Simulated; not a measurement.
# Bi2O2I2, a composed functional: a self-consistent calculation at fixed positions

Program: an electronic-structure code (development build), plane waves with its own PAW datasets. The cell is strained, with displaced atoms. It was generated, and needn't be a real material.

## Input

Lengths are in Å, energies in eV and positions fractional. Keys for the starting density, mixing and convergence are left out.

```yaml
crystal:
  lattice:
    - [4.069283, 0.007565, -0.014189]
    - [0.007565, 4.075459, 0.000873]
    - [-0.025012, 0.001539, 7.17023]
  atoms:
    - { symbol: Bi, position: [0.987855, 0.495661, 0.132982] }
    - { symbol: Bi, position: [0.508153, 0.989984, 0.853927] }
    - { symbol: O, position: [0.988128, 0.9914, 0.998311] }
    - { symbol: O, position: [0.508239, 0.48138, 0.000889] }
    - { symbol: I, position: [0.990187, 0.492522, 0.649671] }
    - { symbol: I, position: [0.497401, 0.997082, 0.340805] }
kpoints:
  mp_grid: { grid: [5, 5, 3], shift: [0.5, 0.0, 0.0] }
magnetization:
  spin_polarized: false
scf:
  occupations: { method: cold, width: 0.0783 }
  lower_state_search: "off"
hamiltonian:
  pseudopotentials: { kind: paw }
  xc: { exchange: { b88: 0.67, rpw86: 0.33 }, correlation: pbe }
basis:
  ecutwfc: 420
```

## Result

- Free energy: -41138.0033 eV per cell, -6856.3339 eV per atom (its zero depends on the PAW datasets)
- Energy extrapolated to zero smearing: -41138.0033 eV per cell
- Valence electrons: 76
- k-points at the start of the run: 38
- Spin: not polarised

Electrons near each atom are the smooth valence density's integral over a sphere (radii in Å: Bi 1.40, O 0.95, I 1.40). The spheres may overlap, only waves up to 11 Å⁻¹ are summed, and the values aren't ionic charges.

| Atom | Electrons |
|---|---|
| Bi 1 | 12.80 |
| Bi 2 | 12.75 |
| O 3 | 5.73 |
| O 4 | 5.73 |
| I 5 | 15.20 |
| I 6 | 15.21 |

Long-wave Fourier components of the smooth valence density, as its integral over the cell times exp(-iG·r), in electrons:

| h k l | d, Å | Re | Im |
|---|---|---|---|
| 0 0 1 | 7.170 | 10.7 | 0.18 |
| 0 1 0 | 4.075 | 0.03 | -0.32 |
| 1 0 0 | 4.069 | -0.05 | 2.49 |
| 0 0 2 | 3.585 | -2.07 | -0.73 |
| 1 0 -1 | 3.550 | 0.60 | -4.06 |
| 0 1 1 | 3.544 | -0.04 | -4.85 |
| 0 1 -1 | 3.542 | 0.03 | 5.00 |
| 1 0 1 | 3.528 | -0.58 | 6.12 |
| 1 1 0 | 2.885 | -25.7 | -1.42 |
| 1 -1 0 | 2.874 | -25.7 | -0.28 |
| 1 0 -2 | 2.699 | 1.28 | 30.9 |
| 0 1 2 | 2.692 | -3.30 | 30.5 |
| 0 1 -2 | 2.691 | -0.92 | -31.1 |
| 1 0 2 | 2.681 | 2.97 | -30.1 |

This state isn't known to be the ground state.
